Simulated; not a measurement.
# Pr3Ge4Li4, a composed functional: a self-consistent calculation at fixed positions

Program: an electronic-structure code (development build), plane waves with its own PAW datasets. The cell is strained, with displaced atoms. It was generated, and needn't be a real material.

## Input

Lengths are in Å, energies in eV and positions fractional. Keys for the starting density, mixing and convergence are left out.

```yaml
crystal:
  lattice:
    - [0.234848, 6.92111, -0.072913]
    - [4.379281, 0.152425, 0.15225]
    - [2.054508, 3.615268, -7.714743]
  atoms:
    - { symbol: Pr, position: [0.030713, 0.975448, 0.997859] }
    - { symbol: Pr, position: [0.36658, 0.904386, 0.252634] }
    - { symbol: Pr, position: [0.658494, 0.16891, 0.741815] }
    - { symbol: Ge, position: [0.688911, 0.496921, 0.993339] }
    - { symbol: Ge, position: [0.29547, 0.504265, 0.994435] }
    - { symbol: Ge, position: [0.194435, 0.269164, 0.578068] }
    - { symbol: Ge, position: [0.784318, 0.777561, 0.43787] }
    - { symbol: Li, position: [0.652317, 0.333821, 0.325933] }
    - { symbol: Li, position: [0.005039, 0.286766, 0.352476] }
    - { symbol: Li, position: [0.361047, 0.71067, 0.652212] }
    - { symbol: Li, position: [0.996939, 0.664591, 0.649492] }
kpoints:
  mp_grid: { grid: [3, 4, 3], shift: [0.5, 0.0, 0.5] }
magnetization:
  spin_polarized: false
scf:
  occupations: { method: methfessel_paxton, width: 0.2875 }
  lower_state_search: "off"
hamiltonian:
  pseudopotentials: { kind: paw }
  xc: { exchange: pbe, correlation: vwn5 }
basis:
  ecutwfc: 420
```

## Result

- Free energy: -39163.9951 eV per cell, -3560.3632 eV per atom (its zero depends on the PAW datasets)
- Energy extrapolated to zero smearing: -39163.9554 eV per cell
- Valence electrons: 107
- k-points at the start of the run: 19
- Spin: not polarised

Electrons near each atom are the smooth valence density's integral over a sphere (radii in Å: Pr 1.40, Ge 1.40, Li 1.40). The spheres may overlap, only waves up to 11 Å⁻¹ are summed, and the values aren't ionic charges.

| Atom | Electrons |
|---|---|
| Pr 1 | 10.47 |
| Pr 2 | 10.41 |
| Pr 3 | 10.43 |
| Ge 4 | 12.99 |
| Ge 5 | 13.12 |
| Ge 6 | 13.00 |
| Ge 7 | 12.97 |
| Li 8 | 2.74 |
| Li 9 | 2.87 |
| Li 10 | 2.79 |
| Li 11 | 3.07 |

Long-wave Fourier components of the smooth valence density, as its integral over the cell times exp(-iG·r), in electrons:

| h k l | d, Å | Re | Im |
|---|---|---|---|
| 0 0 1 | 7.739 | 6.84 | 2.18 |
| 1 0 1 | 6.365 | -8.29 | -1.39 |
| 1 0 0 | 6.252 | -1.59 | -0.83 |
| 0 1 0 | 4.277 | -6.81 | -1.30 |
| 1 0 2 | 4.183 | -4.97 | -2.55 |
| 0 1 1 | 4.127 | 0.49 | -3.83 |
| 1 0 -1 | 4.087 | -5.84 | -4.57 |
| 0 0 2 | 3.870 | 25.6 | -0.32 |
| 1 1 1 | 3.811 | 19.6 | 1.69 |
| 1 -1 0 | 3.579 | 16.1 | 0.28 |
| 1 1 0 | 3.484 | -1.43 | 0.02 |
| 2 0 1 | 3.454 | 18.3 | -4.75 |
| 0 1 -1 | 3.450 | -25.9 | 5.06 |
| 1 1 2 | 3.358 | -3.53 | 5.06 |

This state isn't known to be the ground state.
